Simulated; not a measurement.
# K2Cu4Se8Ta2, a composed functional: a self-consistent calculation at fixed positions

Program: an electronic-structure code (development build), plane waves with its own PAW datasets. The cell is disordered. It was generated, and needn't be a real material.

## Input

Lengths are in Å, energies in eV and positions fractional. Keys for the starting density, mixing and convergence are left out.

```yaml
crystal:
  lattice:
    - [9.020169, -0.833368, -0.537752]
    - [0.184987, 6.634187, 0.048589]
    - [-1.278099, -1.394205, 6.994387]
  atoms:
    - { symbol: K, position: [0.05804, 0.868481, 0.07393] }
    - { symbol: K, position: [0.428338, 0.837836, 0.392183] }
    - { symbol: Cu, position: [0.437468, 0.835044, 0.834825] }
    - { symbol: Cu, position: [0.710424, 0.917175, 0.124386] }
    - { symbol: Se, position: [0.40304, 0.453546, 0.912448] }
    - { symbol: Se, position: [0.429297, 0.156519, 0.11768] }
    - { symbol: Ta, position: [0.677262, 0.497921, 0.240204] }
    - { symbol: Ta, position: [0.17454, 0.401114, 0.14134] }
    - { symbol: Se, position: [0.274414, 0.257914, 0.512018] }
    - { symbol: Se, position: [0.555211, 0.465062, 0.637158] }
    - { symbol: Se, position: [0.931993, 0.247071, 0.301028] }
    - { symbol: Se, position: [0.161023, 0.625877, 0.543621] }
    - { symbol: Cu, position: [0.885716, 0.723353, 0.621497] }
    - { symbol: Cu, position: [0.72335, 0.169583, 0.494876] }
    - { symbol: Se, position: [0.175509, 0.022822, 0.73103] }
    - { symbol: Se, position: [0.892157, 0.195839, 0.856339] }
kpoints:
  mp_grid: { grid: [2, 3, 3], shift: [0.5, 0.0, 0.0] }
magnetization:
  spin_polarized: false
scf:
  occupations: { method: fermi_dirac }
  lower_state_search: "off"
hamiltonian:
  pseudopotentials: { kind: paw }
  xc: { exchange: { rpbe: 0.8, pbe: 0.2 }, correlation: pbe }
basis:
  ecutwfc: 420
```

## Result

- Free energy: -93267.4721 eV per cell, -5829.2170 eV per atom (its zero depends on the PAW datasets)
- Energy extrapolated to zero smearing: -93267.2505 eV per cell
- Valence electrons: 248
- k-points at the start of the run: 9
- Spin: not polarised

Electrons near each atom are the smooth valence density's integral over a sphere (radii in Å: K 1.40, Cu 1.40, Se 1.40, Ta 1.40). The spheres may overlap, only waves up to 11 Å⁻¹ are summed, and the values aren't ionic charges.

| Atom | Electrons |
|---|---|
| K 1 | 7.90 |
| K 2 | 7.91 |
| Cu 3 | 18.11 |
| Cu 4 | 18.06 |
| Se 5 | 14.90 |
| Se 6 | 14.91 |
| Ta 7 | 10.62 |
| Ta 8 | 10.75 |
| Se 9 | 14.86 |
| Se 10 | 14.79 |
| Se 11 | 14.89 |
| Se 12 | 14.82 |
| Cu 13 | 18.00 |
| Cu 14 | 18.11 |
| Se 15 | 14.85 |
| Se 16 | 14.79 |

Long-wave Fourier components of the smooth valence density, as its integral over the cell times exp(-iG·r), in electrons:

| h k l | d, Å | Re | Im |
|---|---|---|---|
| 1 0 0 | 8.809 | -12.4 | -1.11 |
| 0 0 1 | 6.920 | -12.7 | 12.8 |
| 0 1 0 | 6.476 | 8.09 | -22.3 |
| 1 0 -1 | 6.182 | -39.2 | -3.43 |
| 1 -1 0 | 5.515 | 7.31 | 15.5 |
| 0 1 -1 | 5.316 | 42.4 | 4.99 |
| 1 1 0 | 4.964 | 9.15 | 8.18 |
| 1 0 1 | 4.916 | 2.95 | -8.27 |
| 1 1 -1 | 4.740 | -19.0 | -33.8 |
| 2 0 0 | 4.404 | -9.89 | 19.5 |
| 1 -1 1 | 4.384 | 29.8 | 32.5 |
| 0 1 1 | 4.301 | -4.04 | 1.50 |
| 1 -1 -1 | 4.245 | -4.38 | 8.37 |
| 2 0 -1 | 4.181 | 46.9 | 2.43 |

This state isn't known to be the ground state.
